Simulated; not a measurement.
# Ru2Ge2Y, a composed functional: a self-consistent calculation at fixed positions

Program: an electronic-structure code (development build), plane waves with its own PAW datasets. The cell is a known structure type with other elements put in, then strained and with its atoms displaced. It was generated, and needn't be a real material.

## Input

Lengths are in Å, energies in eV and positions fractional. Keys for the starting density, mixing and convergence are left out.

```yaml
crystal:
  lattice:
    - [-0.001079, 4.224023, 0.005396]
    - [4.218026, -0.001079, 0.005547]
    - [2.102023, 2.105197, -4.896432]
  atoms:
    - { symbol: Ru, position: [0.766148, 0.212478, 0.497116] }
    - { symbol: Ru, position: [0.25882, 0.728393, 0.493835] }
    - { symbol: Ge, position: [0.402562, 0.375704, 0.274418] }
    - { symbol: Ge, position: [0.630598, 0.619871, 0.715107] }
    - { symbol: "Y", position: [0.958306, 0.927342, 0.009135] }
kpoints:
  mp_grid: { grid: [5, 5, 4], shift: [0.5, 0.5, 0.5] }
magnetization:
  spin_polarized: false
scf:
  occupations: { method: fermi_dirac, width: 0.0726 }
  lower_state_search: "off"
hamiltonian:
  pseudopotentials: { kind: paw }
  xc: { exchange: { pbe: 0.57, slater: 0.43 }, correlation: lyp }
basis:
  ecutwfc: 420
```

## Result

- Free energy: -23883.9851 eV per cell, -4776.7970 eV per atom (its zero depends on the PAW datasets)
- Energy extrapolated to zero smearing: -23883.9681 eV per cell
- Valence electrons: 71
- k-points at the start of the run: 50
- Spin: not polarised

Electrons near each atom are the smooth valence density's integral over a sphere (radii in Å: Ru 1.40, Ge 1.40, Y 1.40). The spheres may overlap, only waves up to 11 Å⁻¹ are summed, and the values aren't ionic charges.

| Atom | Electrons |
|---|---|
| Ru 1 | 15.52 |
| Ru 2 | 15.57 |
| Ge 3 | 13.74 |
| Ge 4 | 13.66 |
| Y 5 | 8.87 |

Long-wave Fourier components of the smooth valence density, as its integral over the cell times exp(-iG·r), in electrons:

| h k l | d, Å | Re | Im |
|---|---|---|---|
| 0 0 1 | 4.902 | -22.8 | -1.36 |
| 1 0 0 | 3.883 | -9.48 | 3.46 |
| 0 1 0 | 3.878 | -8.65 | 2.99 |
| 1 0 1 | 3.876 | -5.27 | 2.23 |
| 0 1 1 | 3.871 | -6.76 | 1.87 |
| 1 -1 0 | 2.986 | 5.68 | 1.79 |
| 1 1 1 | 2.984 | 3.50 | -0.50 |
| 1 0 -1 | 2.588 | 17.7 | -0.52 |
| 0 1 -1 | 2.587 | 17.2 | 1.68 |
| 1 0 2 | 2.582 | 21.6 | -0.03 |
| 0 1 2 | 2.580 | 20.8 | 2.86 |
| 1 1 0 | 2.553 | 20.9 | 4.40 |
| 1 -1 1 | 2.550 | 15.8 | -4.53 |
| 1 -1 -1 | 2.550 | 17.5 | -4.95 |

This state isn't known to be the ground state.
